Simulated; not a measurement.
# Na2Be2Mn2, revPBE: a self-consistent calculation at fixed positions

Program: an electronic-structure code (development build), plane waves with its own PAW datasets. The cell is a known structure type with other elements put in, then strained and with its atoms displaced. It was generated, and needn't be a real material.

## Input

Lengths are in Å, energies in eV and positions fractional. Keys for the starting density, mixing and convergence are left out.

```yaml
crystal:
  lattice:
    - [3.59852, -0.007794, 0.007962]
    - [-1.80601, 3.132643, -0.004669]
    - [0.01865, -0.001861, 8.458866]
  atoms:
    - { symbol: Na, position: [0.991574, 0.001824, 0.002047] }
    - { symbol: Na, position: [0.032152, 0.009868, 0.499669] }
    - { symbol: Be, position: [0.362035, 0.676469, 0.747866] }
    - { symbol: Be, position: [0.670613, 0.336497, 0.252608] }
    - { symbol: Mn, position: [0.318472, 0.677586, 0.252125] }
    - { symbol: Mn, position: [0.673594, 0.326123, 0.752841] }
kpoints:
  mp_grid: { grid: [6, 6, 2], shift: [0.0, 0.5, 0.0] }
magnetization:
  spin_polarized: false
scf:
  occupations: { method: gaussian, width: 0.0133 }
  lower_state_search: "off"
hamiltonian:
  pseudopotentials: { kind: paw }
  xc: revpbe
basis:
  ecutwfc: 420
```

## Result

- Free energy: -10959.3021 eV per cell, -1826.5503 eV per atom (its zero depends on the PAW datasets)
- Energy extrapolated to zero smearing: -10959.3009 eV per cell
- Valence electrons: 52
- k-points at the start of the run: 36
- Spin: not polarised

Electrons near each atom are the smooth valence density's integral over a sphere (radii in Å: Na 1.40, Be 1.31, Mn 1.40). The spheres may overlap, only waves up to 11 Å⁻¹ are summed, and the values aren't ionic charges.

| Atom | Electrons |
|---|---|
| Na 1 | 8.44 |
| Na 2 | 8.44 |
| Be 3 | 2.37 |
| Be 4 | 2.39 |
| Mn 5 | 14.48 |
| Mn 6 | 14.47 |

Long-wave Fourier components of the smooth valence density, as its integral over the cell times exp(-iG·r), in electrons:

| h k l | d, Å | Re | Im |
|---|---|---|---|
| 0 0 1 | 8.459 | 0.01 | -0.13 |
| 0 0 2 | 4.229 | -11.9 | 0.61 |
| 0 1 0 | 3.129 | 3.41 | -0.36 |
| 1 -1 0 | 3.125 | 0.07 | -0.94 |
| 1 0 0 | 3.114 | 3.37 | -1.14 |
| 1 -1 1 | 2.936 | 15.3 | 1.69 |
| 0 1 -1 | 2.935 | -17.2 | 0.31 |
| 0 1 1 | 2.934 | 17.2 | -0.20 |
| 1 -1 -1 | 2.928 | -15.2 | 0.50 |
| 1 0 1 | 2.925 | -17.2 | 1.26 |
| 1 0 -1 | 2.919 | 17.4 | 2.64 |
| 0 0 3 | 2.820 | -0.08 | -0.28 |
| 1 -1 2 | 2.518 | 23.7 | -0.56 |
| 0 1 -2 | 2.516 | 20.7 | -0.17 |

This state isn't known to be the ground state.
